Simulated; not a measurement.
# Sb2Y2, revPBE: a self-consistent calculation at fixed positions

Program: an electronic-structure code (development build), plane waves with its own PAW datasets. The cell is strained, with displaced atoms. It was generated, and needn't be a real material.

## Input

Lengths are in Å, energies in eV and positions fractional. Keys for the starting density, mixing and convergence are left out.

```yaml
crystal:
  lattice:
    - [-2.960966, 6.051336, 3.073429]
    - [3.19639, 0.093117, 3.122619]
    - [3.296885, 3.197317, -0.007379]
  atoms:
    - { symbol: Sb, position: [0.00659, 0.007168, 0.973085] }
    - { symbol: Sb, position: [0.524087, 0.490689, 0.966822] }
    - { symbol: "Y", position: [0.254881, 0.780578, 0.499145] }
    - { symbol: "Y", position: [0.723288, 0.23345, 0.537272] }
kpoints:
  mp_grid: { grid: [3, 5, 5], shift: [0.5, 0.0, 0.0] }
magnetization:
  spin_polarized: false
scf:
  occupations: { method: fermi_dirac }
  lower_state_search: "off"
hamiltonian:
  pseudopotentials: { kind: paw }
  xc: revpbe
basis:
  ecutwfc: 420
```

## Result

- Free energy: -20692.5479 eV per cell, -5173.1370 eV per atom (its zero depends on the PAW datasets)
- Energy extrapolated to zero smearing: -20692.5388 eV per cell
- Valence electrons: 52
- k-points at the start of the run: 38
- Spin: not polarised

Electrons near each atom are the smooth valence density's integral over a sphere (radii in Å: Sb 1.40, Y 1.40). The spheres may overlap, only waves up to 11 Å⁻¹ are summed, and the values aren't ionic charges.

| Atom | Electrons |
|---|---|
| Sb 1 | 13.23 |
| Sb 2 | 13.36 |
| Y 3 | 8.78 |
| Y 4 | 8.85 |

Long-wave Fourier components of the smooth valence density, as its integral over the cell times exp(-iG·r), in electrons:

| h k l | d, Å | Re | Im |
|---|---|---|---|
| 1 0 0 | 7.019 | -1.66 | 1.36 |
| 0 1 1 | 3.897 | -0.09 | -1.44 |
| 1 0 1 | 3.812 | -0.36 | 0.74 |
| 0 1 0 | 3.753 | 1.93 | -1.20 |
| 0 0 1 | 3.701 | 7.89 | 5.43 |
| 1 1 1 | 3.689 | 8.14 | 3.24 |
| 1 -1 0 | 3.547 | 7.83 | -3.49 |
| 2 0 0 | 3.510 | 7.78 | -5.53 |
| 1 -1 -1 | 3.182 | 28.5 | -2.88 |
| 1 1 0 | 3.114 | 28.8 | -1.39 |
| 2 0 1 | 3.083 | 28.8 | 0.16 |
| 1 0 -1 | 2.914 | 2.52 | 1.62 |
| 2 1 1 | 2.866 | 2.21 | 0.59 |
| 2 -1 0 | 2.789 | 0.98 | 2.73 |

This state isn't known to be the ground state.
